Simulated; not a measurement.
# Ga5Nd, a composed functional: a self-consistent calculation at fixed positions

Program: an electronic-structure code (development build), plane waves with its own PAW datasets. The cell is a known structure type with other elements put in, then strained and with its atoms displaced. It was generated, and needn't be a real material.

## Input

Lengths are in Å, energies in eV and positions fractional. Keys for the starting density, mixing and convergence are left out.

```yaml
crystal:
  lattice:
    - [2.723989, 4.690113, -0.035728]
    - [-2.688305, 4.669511, 0.006456]
    - [-0.034656, -0.013884, 4.357448]
  atoms:
    - { symbol: Ga, position: [0.333663, 0.337117, 0.09851] }
    - { symbol: Ga, position: [0.682492, 0.671724, 0.925865] }
    - { symbol: Ga, position: [0.426735, 0.592154, 0.491041] }
    - { symbol: Ga, position: [0.489965, 0.025529, 0.542583] }
    - { symbol: Ga, position: [0.936651, 0.481511, 0.55507] }
    - { symbol: Nd, position: [0.971742, 0.99881, 0.05217] }
kpoints:
  mp_grid: { grid: [4, 4, 4], shift: [0.0, 0.5, 0.0] }
magnetization:
  spin_polarized: false
scf:
  occupations: { method: fermi_dirac }
  lower_state_search: "off"
hamiltonian:
  pseudopotentials: { kind: paw }
  xc:
    exchange: { pbe: { weight: 1.0, kappa: 0.76, mu: 0.1861 } }
    correlation: pbesol
basis:
  ecutwfc: 420
```

## Result

- Free energy: -26167.6482 eV per cell, -4361.2747 eV per atom (its zero depends on the PAW datasets)
- Energy extrapolated to zero smearing: -26167.3567 eV per cell
- Valence electrons: 79
- k-points at the start of the run: 32
- Spin: not polarised

Electrons near each atom are the smooth valence density's integral over a sphere (radii in Å: Ga 1.40, Nd 1.40). The spheres may overlap, only waves up to 11 Å⁻¹ are summed, and the values aren't ionic charges.

| Atom | Electrons |
|---|---|
| Ga 1 | 12.21 |
| Ga 2 | 12.62 |
| Ga 3 | 12.27 |
| Ga 4 | 12.28 |
| Ga 5 | 12.42 |
| Nd 6 | 11.59 |

Long-wave Fourier components of the smooth valence density, as its integral over the cell times exp(-iG·r), in electrons:

| h k l | d, Å | Re | Im |
|---|---|---|---|
| 1 0 0 | 4.700 | -11.0 | 0.95 |
| 1 1 0 | 4.680 | -11.8 | -2.85 |
| 0 1 0 | 4.670 | -10.3 | 3.38 |
| 0 0 1 | 4.357 | -3.89 | 1.42 |
| 1 0 -1 | 3.222 | 18.2 | 3.89 |
| 0 1 1 | 3.202 | -0.92 | -3.46 |
| 1 1 -1 | 3.199 | -4.69 | 13.9 |
| 1 1 1 | 3.179 | 15.0 | -2.10 |
| 0 1 -1 | 3.169 | 13.6 | -0.02 |
| 1 0 1 | 3.169 | -1.01 | 3.26 |
| 2 1 0 | 2.712 | 17.5 | -10.2 |
| 1 -1 0 | 2.706 | 10.4 | 3.63 |
| 1 2 0 | 2.694 | 14.5 | 12.0 |
| 2 0 0 | 2.350 | 13.0 | 15.2 |

This state isn't known to be the ground state.
